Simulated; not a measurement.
# CaNaS2, r2SCAN: a self-consistent calculation at fixed positions

Program: an electronic-structure code (development build), plane waves with its own PAW datasets. The cell is a known structure type with other elements put in, then strained and with its atoms displaced. It was generated, and needn't be a real material.

## Input

Lengths are in Å, energies in eV and positions fractional. Keys for the starting density, mixing and convergence are left out.

```yaml
crystal:
  lattice:
    - [4.063046, 0.129273, 0.020319]
    - [-1.91957, 3.270241, -0.133218]
    - [-1.96023, 0.809385, 6.818149]
  atoms:
    - { symbol: Ca, position: [0.563888, 0.489377, 0.524496] }
    - { symbol: Na, position: [0.97465, 0.938571, 0.985495] }
    - { symbol: S, position: [0.21093, 0.711612, 0.766249] }
    - { symbol: S, position: [0.750033, 0.238672, 0.244521] }
kpoints:
  mp_grid: { grid: [5, 5, 3], shift: [0.0, 0.0, 0.0] }
magnetization:
  spin_polarized: false
scf:
  occupations: { method: tetrahedron }
  lower_state_search: "off"
hamiltonian:
  pseudopotentials: { kind: paw }
  xc: r2scan
basis:
  ecutwfc: 500
```

## Result

- Free energy: -5127.2375 eV per cell, -1281.8094 eV per atom (its zero depends on the PAW datasets)
- Valence electrons: 31
- k-points at the start of the run: 38
- Spin: not polarised

Electrons near each atom are the smooth valence density's integral over a sphere (radii in Å: Ca 1.40, Na 1.40, S 1.32). The spheres may overlap, only waves up to 11 Å⁻¹ are summed, and the values aren't ionic charges.

| Atom | Electrons |
|---|---|
| Ca 1 | 8.44 |
| Na 2 | 8.36 |
| S 3 | 5.31 |
| S 4 | 5.16 |

Long-wave Fourier components of the smooth valence density, as its integral over the cell times exp(-iG·r), in electrons:

| h k l | d, Å | Re | Im |
|---|---|---|---|
| 0 0 1 | 6.856 | 0.51 | 2.07 |
| 1 0 0 | 3.500 | 2.04 | 3.65 |
| 0 0 2 | 3.428 | 6.34 | -0.17 |
| 1 0 -1 | 3.400 | 6.68 | -2.05 |
| 0 1 0 | 3.319 | -0.19 | 2.18 |
| 1 -1 -1 | 3.296 | 0.18 | -0.23 |
| 1 -1 0 | 3.244 | 5.95 | -4.07 |
| 0 1 1 | 3.098 | 6.13 | 1.91 |
| 1 0 1 | 2.896 | 15.9 | -0.77 |
| 0 1 -1 | 2.887 | 16.4 | 4.03 |
| 1 -1 -2 | 2.756 | 15.4 | -3.20 |
| 1 0 -2 | 2.732 | 0.22 | 0.20 |
| 1 -1 1 | 2.668 | 2.10 | 2.08 |
| 0 1 2 | 2.499 | 0.45 | 4.41 |

This state isn't known to be the ground state.
